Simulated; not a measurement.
# S8CoW2Li2, r2SCAN: a self-consistent calculation at fixed positions

Program: an electronic-structure code (development build), plane waves with its own PAW datasets. The cell is a known structure type with other elements put in, then strained and with its atoms displaced. It was generated, and needn't be a real material.

## Input

Lengths are in Å, energies in eV and positions fractional. Keys for the starting density, mixing and convergence are left out.

```yaml
crystal:
  lattice:
    - [6.01012, -0.006916, 0.014338]
    - [2.953938, 6.228432, 0.014414]
    - [-0.170284, 2.730139, 6.627903]
  atoms:
    - { symbol: S, position: [0.036741, 0.238444, 0.917827] }
    - { symbol: S, position: [0.969091, 0.758142, 0.080123] }
    - { symbol: Co, position: [0.503312, 0.999544, 0.998177] }
    - { symbol: W, position: [0.735558, 0.532522, 0.667619] }
    - { symbol: W, position: [0.267902, 0.465499, 0.335419] }
    - { symbol: S, position: [0.548778, 0.275029, 0.668329] }
    - { symbol: S, position: [0.45626, 0.720965, 0.328607] }
    - { symbol: S, position: [0.951341, 0.733758, 0.538227] }
    - { symbol: S, position: [0.050043, 0.270655, 0.458859] }
    - { symbol: S, position: [0.48121, 0.751591, 0.803668] }
    - { symbol: S, position: [0.514316, 0.24985, 0.198779] }
    - { symbol: Li, position: [0.972, 0.074318, 0.255117] }
    - { symbol: Li, position: [0.020914, 0.926406, 0.744312] }
kpoints:
  mp_grid: { grid: [4, 3, 3], shift: [0.0, 0.5, 0.0] }
magnetization:
  spin_polarized: false
scf:
  occupations: { method: methfessel_paxton, width: 0.0429 }
  lower_state_search: "off"
hamiltonian:
  pseudopotentials: { kind: paw }
  xc: r2scan
basis:
  ecutwfc: 500
```

## Result

- Free energy: -33589.6352 eV per cell, -2583.8181 eV per atom (its zero depends on the PAW datasets)
- Energy extrapolated to zero smearing: -33589.6350 eV per cell
- Valence electrons: 99
- k-points at the start of the run: 19
- Spin: not polarised

Electrons near each atom are the smooth valence density's integral over a sphere (radii in Å: S 1.32, Co 1.39, W 1.40, Li 1.40). The spheres may overlap, only waves up to 11 Å⁻¹ are summed, and the values aren't ionic charges.

| Atom | Electrons |
|---|---|
| S 1 | 5.48 |
| S 2 | 5.47 |
| Co 3 | 16.13 |
| W 4 | 12.68 |
| W 5 | 12.76 |
| S 6 | 5.40 |
| S 7 | 5.38 |
| S 8 | 5.43 |
| S 9 | 5.45 |
| S 10 | 5.47 |
| S 11 | 5.51 |
| Li 12 | 2.80 |
| Li 13 | 2.83 |

Long-wave Fourier components of the smooth valence density, as its integral over the cell times exp(-iG·r), in electrons:

| h k l | d, Å | Re | Im |
|---|---|---|---|
| 0 0 1 | 6.625 | 0.96 | 0.19 |
| 0 1 0 | 5.759 | -4.62 | -0.09 |
| 0 1 1 | 5.512 | 23.6 | 0.61 |
| 1 0 0 | 5.330 | -12.8 | 0.25 |
| 1 1 0 | 5.325 | -13.3 | 0.46 |
| 1 0 -1 | 4.614 | 4.89 | 0.14 |
| 1 1 1 | 4.516 | 6.59 | -0.26 |
| 1 1 -1 | 3.862 | -29.6 | 0.12 |
| 1 0 1 | 3.807 | -28.2 | 0.32 |
| 0 1 -1 | 3.703 | 27.7 | -0.01 |
| 0 1 2 | 3.508 | 20.8 | 0.28 |
| 1 -1 -1 | 3.387 | -29.1 | 0.72 |
| 1 2 1 | 3.345 | -29.2 | -0.06 |
| 0 0 2 | 3.312 | 1.76 | 0.60 |

This state isn't known to be the ground state.
